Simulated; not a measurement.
# Si2F6, PBE: a self-consistent calculation at fixed positions

Program: an electronic-structure code (development build), plane waves with its own PAW datasets. The cell is a known structure type with other elements put in, at an estimated volume. It was generated, and needn't be a real material.

## Input

Lengths are in Å, energies in eV and positions fractional. Keys for the starting density, mixing and convergence are left out.

```yaml
crystal:
  lattice:
    - [4.97423, 0.0, 0.0]
    - [-2.487115, 4.30781, 0.0]
    - [-2.487115, 1.435937, 4.297369]
  atoms:
    - { symbol: Si, position: [0.0, 0.0, 0.0] }
    - { symbol: Si, position: [0.5, 0.5, 0.5] }
    - { symbol: F, position: [0.1424, 0.6425, 0.2499] }
    - { symbol: F, position: [0.3575, 0.25, 0.2499] }
    - { symbol: F, position: [0.75, 0.8576, 0.2499] }
    - { symbol: F, position: [0.8576, 0.3575, 0.7501] }
    - { symbol: F, position: [0.6425, 0.75, 0.7501] }
    - { symbol: F, position: [0.25, 0.1424, 0.7501] }
kpoints:
  mp_grid: { grid: [5, 5, 4], shift: [0.5, 0.5, 0.5] }
magnetization:
  spin_polarized: false
scf:
  occupations: { method: gaussian, width: 0.0184 }
  lower_state_search: "off"
hamiltonian:
  pseudopotentials: { kind: paw }
  xc: pbe
basis:
  ecutwfc: 420
```

## Result

- Free energy: -6122.9042 eV per cell, -765.3630 eV per atom (its zero depends on the PAW datasets)
- Energy extrapolated to zero smearing: -6122.9042 eV per cell
- Valence electrons: 50
- k-points at the start of the run: 50
- Spin: not polarised

Electrons near each atom are the smooth valence density's integral over a sphere (radii in Å: Si 1.40, F 0.96). The spheres may overlap, only waves up to 11 Å⁻¹ are summed, and the values aren't ionic charges.

| Atom | Electrons |
|---|---|
| Si 1 | 4.69 |
| Si 2 | 4.69 |
| F 3 | 6.77 |
| F 4 | 6.77 |
| F 5 | 6.77 |
| F 6 | 6.77 |
| F 7 | 6.77 |
| F 8 | 6.77 |

Long-wave Fourier components of the smooth valence density, as its integral over the cell times exp(-iG·r), in electrons:

| h k l | d, Å | Re | Im |
|---|---|---|---|
| 0 0 1 | 4.297 | 0.02 | 0.00 |
| 0 1 1 | 3.582 | 9.26 | 0.00 |
| 1 0 -1 | 3.582 | 9.26 | 0.00 |
| 1 -1 0 | 3.582 | 9.26 | 0.00 |
| 0 1 -1 | 2.581 | -4.52 | 0.00 |
| 1 0 1 | 2.581 | -4.52 | 0.00 |
| 1 -1 -2 | 2.581 | -4.52 | 0.00 |
| 1 -2 -1 | 2.487 | -12.1 | 0.00 |
| 1 1 0 | 2.487 | -12.1 | 0.00 |
| 2 -1 -1 | 2.487 | -12.1 | 0.00 |
| 1 1 1 | 2.153 | 19.1 | 0.00 |
| 1 1 -1 | 2.153 | -19.1 | 0.00 |
| 1 -2 0 | 2.153 | 19.1 | 0.00 |
| 1 -2 -2 | 2.153 | -19.1 | 0.00 |

This state isn't known to be the ground state.
